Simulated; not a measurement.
# PdClC4O4, BLYP: a self-consistent calculation at fixed positions

Program: an electronic-structure code (development build), plane waves with its own PAW datasets. The system is an isolated atom, molecule or cluster in a periodic box.

## Input

Lengths are in Å, energies in eV and positions fractional. Keys for the starting density, mixing and convergence are left out.

```yaml
crystal:
  lattice:
    - [15.387468, 0.0, 0.0]
    - [0.0, 14.64317, 0.0]
    - [0.0, 0.0, 13.973559]
  atoms:
    - { symbol: Pd, position: [0.495807875, 0.443601574, 0.478000002] }
    - { symbol: Cl, position: [0.565142803, 0.361869352, 0.357795119] }
    - { symbol: C, position: [0.5017964, 0.578450437, 0.476523619] }
    - { symbol: O, position: [0.502457353, 0.658566337, 0.478426209] }
    - { symbol: C, position: [0.438843486, 0.379575963, 0.580560911] }
    - { symbol: O, position: [0.403142296, 0.341433663, 0.642204881] }
    - { symbol: C, position: [0.608095113, 0.444107324, 0.552162968] }
    - { symbol: O, position: [0.675081608, 0.441873937, 0.595970974] }
    - { symbol: C, position: [0.390238866, 0.448897344, 0.401179826] }
    - { symbol: O, position: [0.324918392, 0.447965442, 0.358319289] }
kpoints:
  mp_grid: { grid: [1, 1, 1], shift: [0.0, 0.0, 0.0] }
magnetization:
  spin_polarized: false
scf:
  occupations: { method: cold, width: 0.0259 }
  lower_state_search: "off"
hamiltonian:
  pseudopotentials: { kind: paw }
  xc: blyp
total_charge: 1
basis:
  ecutwfc: 420
```

## Result

- Free energy: -11345.4601 eV per cell, -1134.5460 eV per atom (its zero depends on the PAW datasets)
- Energy extrapolated to zero smearing: -11345.4601 eV per cell
- Valence electrons: 64
- k-points at the start of the run: 1
- Spin: not polarised

Electrons near each atom are the smooth valence density's integral over a sphere (radii in Å: Pd 1.40, Cl 1.28, C 1.06, O 0.95). The spheres may overlap, only waves up to 11 Å⁻¹ are summed, and the values aren't ionic charges.

| Atom | Electrons |
|---|---|
| Pd 1 | 18.02 |
| Cl 2 | 6.12 |
| C 3 | 4.68 |
| O 4 | 5.86 |
| C 5 | 4.77 |
| O 6 | 5.88 |
| C 7 | 4.48 |
| O 8 | 5.80 |
| C 9 | 4.68 |
| O 10 | 5.86 |

Long-wave Fourier components of the smooth valence density, as its integral over the cell times exp(-iG·r), in electrons:

| h k l | d, Å | Re | Im |
|---|---|---|---|
| 1 0 0 | 15.387 | -52.8 | -2.37 |
| 0 1 0 | 14.643 | -51.2 | -18.5 |
| 0 0 1 | 13.974 | -53.0 | -4.92 |
| 1 1 0 | 10.608 | 39.9 | 15.5 |
| 1 -1 0 | 10.608 | 43.4 | -12.5 |
| 1 0 1 | 10.345 | 41.1 | 5.02 |
| 1 0 -1 | 10.345 | 48.4 | -3.78 |
| 0 1 1 | 10.109 | 43.5 | 17.6 |
| 0 1 -1 | 10.109 | 42.3 | 7.90 |
| 1 1 1 | 8.449 | -30.1 | -14.9 |
| 1 1 -1 | 8.449 | -39.8 | -4.38 |
| 1 -1 1 | 8.449 | -31.2 | 6.41 |
| 1 -1 -1 | 8.449 | -42.3 | 12.4 |
| 2 0 0 | 7.694 | 29.3 | 3.72 |

This state isn't known to be the ground state.
